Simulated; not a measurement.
# Se4Sc4, r2SCAN: a self-consistent calculation at fixed positions

Program: an electronic-structure code (development build), plane waves with its own PAW datasets. The cell is strained, with displaced atoms. It was generated, and needn't be a real material.

## Input

Lengths are in Å, energies in eV and positions fractional. Keys for the starting density, mixing and convergence are left out.

```yaml
crystal:
  lattice:
    - [-2.735002, 2.683697, 5.242857]
    - [2.756124, -2.699748, 5.261444]
    - [2.707964, 2.654123, 0.001268]
  atoms:
    - { symbol: Se, position: [0.247036, 0.251229, 0.042663] }
    - { symbol: Se, position: [0.260658, 0.725643, 0.466899] }
    - { symbol: Se, position: [0.740996, 0.248369, 0.489013] }
    - { symbol: Se, position: [0.740603, 0.75522, 0.98249] }
    - { symbol: Sc, position: [0.000556, 0.998899, 0.016711] }
    - { symbol: Sc, position: [0.996177, 0.501118, 0.512062] }
    - { symbol: Sc, position: [0.466201, 0.015788, 0.48615] }
    - { symbol: Sc, position: [0.488287, 0.493308, 0.999047] }
kpoints:
  mp_grid: { grid: [3, 3, 5], shift: [0.5, 0.0, 0.0] }
magnetization:
  spin_polarized: false
scf:
  occupations: { method: fermi_dirac }
  lower_state_search: "off"
hamiltonian:
  pseudopotentials: { kind: paw }
  xc: r2scan
basis:
  ecutwfc: 500
```

## Result

- Free energy: -30488.6720 eV per cell, -3811.0840 eV per atom (its zero depends on the PAW datasets)
- Energy extrapolated to zero smearing: -30488.6029 eV per cell
- Valence electrons: 108
- k-points at the start of the run: 23
- Spin: not polarised

Electrons near each atom are the smooth valence density's integral over a sphere (radii in Å: Se 1.40, Sc 1.40). The spheres may overlap, only waves up to 11 Å⁻¹ are summed, and the values aren't ionic charges.

| Atom | Electrons |
|---|---|
| Se 1 | 15.50 |
| Se 2 | 15.44 |
| Se 3 | 15.38 |
| Se 4 | 15.35 |
| Sc 5 | 9.64 |
| Sc 6 | 9.67 |
| Sc 7 | 9.73 |
| Sc 8 | 9.77 |

Long-wave Fourier components of the smooth valence density, as the integral over the cell of the density times exp(-iG·r), in electrons:

| h k l | d, Å | Re | Im |
|---|---|---|---|
| 0 1 0 | 6.219 | -1.74 | -1.38 |
| 1 0 0 | 6.190 | -2.15 | -2.50 |
| 1 1 0 | 5.252 | -0.08 | 1.51 |
| 1 -1 0 | 3.844 | 0.64 | 1.22 |
| 0 0 1 | 3.791 | -0.22 | -6.23 |
| 0 1 1 | 3.261 | -0.96 | -0.36 |
| 1 0 -1 | 3.256 | 6.81 | 0.44 |
| 0 1 -1 | 3.213 | 4.66 | 2.53 |
| 1 0 1 | 3.211 | -5.26 | 1.26 |
| 1 2 0 | 3.192 | -1.88 | -1.34 |
| 2 1 0 | 3.181 | -0.80 | 0.54 |
| 0 2 0 | 3.109 | -18.3 | -3.48 |
| 2 0 0 | 3.095 | -19.1 | 2.44 |
| 1 1 1 | 3.075 | -17.8 | -2.39 |

This state isn't known to be the ground state.
